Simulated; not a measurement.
# O3I2Bi2Ba2, PBE: a self-consistent calculation at fixed positions

Program: an electronic-structure code (development build), plane waves with its own PAW datasets. The cell is a crystal's, with a point defect. It was generated, and needn't be a real material.

## Input

Lengths are in Å, energies in eV and positions fractional. Keys for the starting density, mixing and convergence are left out.

```yaml
crystal:
  lattice:
    - [6.173316, 0.023008, 0.050862]
    - [3.059991, -7.392626, 0.015495]
    - [-0.048945, -0.00825, -6.024221]
  atoms:
    - { symbol: O, position: [0.259431, 0.00539, 0.015847] }
    - { symbol: O, position: [0.764842, 0.989121, 0.501885] }
    - { symbol: O, position: [0.732525, 0.003734, 0.977485] }
    - { symbol: I, position: [0.755275, 0.502178, 0.739728] }
    - { symbol: I, position: [0.256838, 0.489438, 0.252786] }
    - { symbol: Bi, position: [0.059518, 0.859142, 0.751501] }
    - { symbol: Bi, position: [0.947362, 0.130989, 0.228266] }
    - { symbol: Ba, position: [0.401277, 0.201275, 0.765475] }
    - { symbol: Ba, position: [0.607861, 0.792802, 0.282026] }
kpoints:
  mp_grid: { grid: [3, 3, 3], shift: [0.0, 0.5, 0.0] }
magnetization:
  spin_polarized: false
scf:
  occupations: { method: fermi_dirac }
  lower_state_search: "off"
hamiltonian:
  pseudopotentials: { kind: paw }
  xc: pbe
basis:
  ecutwfc: 420
```

## Result

- Free energy: -53426.5128 eV per cell, -5936.2792 eV per atom (its zero depends on the PAW datasets)
- Energy extrapolated to zero smearing: -53426.5042 eV per cell
- Valence electrons: 102
- k-points at the start of the run: 14
- Spin: not polarised

Electrons near each atom are the smooth valence density's integral over a sphere (radii in Å: O 0.95, I 1.40, Bi 1.40, Ba 1.40). The spheres may overlap, only waves up to 11 Å⁻¹ are summed, and the values aren't ionic charges.

| Atom | Electrons |
|---|---|
| O 1 | 5.56 |
| O 2 | 5.57 |
| O 3 | 5.55 |
| I 4 | 15.11 |
| I 5 | 15.10 |
| Bi 6 | 12.62 |
| Bi 7 | 12.61 |
| Ba 8 | 7.39 |
| Ba 9 | 7.37 |

Long-wave Fourier components of the smooth valence density, as its integral over the cell times exp(-iG·r), in electrons:

| h k l | d, Å | Re | Im |
|---|---|---|---|
| 0 1 0 | 7.404 | 8.37 | -0.14 |
| 0 0 1 | 6.024 | 5.39 | 0.54 |
| 1 0 0 | 5.712 | 10.9 | 5.43 |
| 1 1 0 | 5.683 | 7.94 | 5.97 |
| 0 1 1 | 4.679 | 1.20 | -3.33 |
| 0 1 -1 | 4.667 | 13.4 | -3.49 |
| 1 0 -1 | 4.179 | 13.6 | -7.07 |
| 1 1 -1 | 4.163 | -7.29 | -3.95 |
| 1 0 1 | 4.112 | -12.9 | -5.77 |
| 1 1 1 | 4.105 | 8.58 | -4.63 |
| 1 -1 0 | 3.869 | 11.5 | 4.32 |
| 1 2 0 | 3.841 | 8.13 | 5.26 |
| 0 2 0 | 3.702 | 28.3 | 0.90 |
| 1 -1 -1 | 3.274 | -45.2 | -1.73 |

This state isn't known to be the ground state.
